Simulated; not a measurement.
# K2H2F4, PBE: a self-consistent calculation at fixed positions

Program: an electronic-structure code (development build), plane waves with its own PAW datasets. The cell matches entry 1009029 of the Crystallography Open Database, at 0.983 times its volume per atom.

## Input

Lengths are in Å, energies in eV and positions fractional. Keys for the starting density, mixing and convergence are left out.

```yaml
crystal:
  lattice:
    - [-2.818987, 2.818987, 3.385767]
    - [2.818987, -2.818987, 3.385767]
    - [2.818987, 2.818987, -3.385767]
  atoms:
    - { symbol: K, position: [0.25, 0.25, 0.0] }
    - { symbol: K, position: [0.75, 0.75, 0.0] }
    - { symbol: H, position: [0.5, 0.0, 0.5] }
    - { symbol: H, position: [0.0, 0.5, 0.5] }
    - { symbol: F, position: [0.6408, 0.1408, 0.7816] }
    - { symbol: F, position: [0.1408, 0.3592, 0.5] }
    - { symbol: F, position: [0.3592, 0.8592, 0.2184] }
    - { symbol: F, position: [0.8592, 0.6408, 0.5] }
kpoints:
  mp_grid: { grid: [4, 4, 5], shift: [0.5, 0.5, 0.5] }
magnetization:
  spin_polarized: false
scf:
  occupations: { method: fermi_dirac }
  lower_state_search: "off"
hamiltonian:
  pseudopotentials: { kind: paw }
  xc: pbe
basis:
  ecutwfc: 420
```

## Result

- Free energy: -6347.8447 eV per cell, -793.4806 eV per atom (its zero depends on the PAW datasets)
- Energy extrapolated to zero smearing: -6347.8447 eV per cell
- Valence electrons: 48
- k-points at the start of the run: 26
- Spin: not polarised

Electrons near each atom are the smooth valence density's integral over a sphere (radii in Å: K 1.40, H 0.66, F 0.96). The spheres may overlap, only waves up to 11 Å⁻¹ are summed, and the values aren't ionic charges.

| Atom | Electrons |
|---|---|
| K 1 | 7.84 |
| K 2 | 7.84 |
| H 3 | 0.97 |
| H 4 | 0.97 |
| F 5 | 6.78 |
| F 6 | 6.78 |
| F 7 | 6.78 |
| F 8 | 6.78 |

Long-wave Fourier components of the smooth valence density, as its integral over the cell times exp(-iG·r), in electrons:

| h k l | d, Å | Re | Im |
|---|---|---|---|
| 0 0 1 | 3.987 | 1.34 | 0.00 |
| 1 -1 0 | 3.987 | 1.34 | 0.00 |
| 1 1 -1 | 3.386 | 13.3 | 0.00 |
| 1 -1 1 | 2.819 | 6.21 | 0.00 |
| 1 -1 -1 | 2.819 | 6.21 | 0.00 |
| 0 2 -1 | 2.581 | -17.6 | 0.00 |
| 1 1 0 | 2.581 | -17.6 | 0.00 |
| 1 1 -2 | 2.581 | -17.6 | 0.00 |
| 2 0 -1 | 2.581 | -17.6 | 0.00 |
| 0 1 1 | 2.363 | 14.3 | 0.00 |
| 0 1 -2 | 2.363 | -14.3 | 0.00 |
| 1 0 1 | 2.363 | -14.3 | 0.00 |
| 1 0 -2 | 2.363 | 14.3 | 0.00 |
| 1 -2 0 | 2.363 | -14.3 | 0.00 |

This state isn't known to be the ground state.
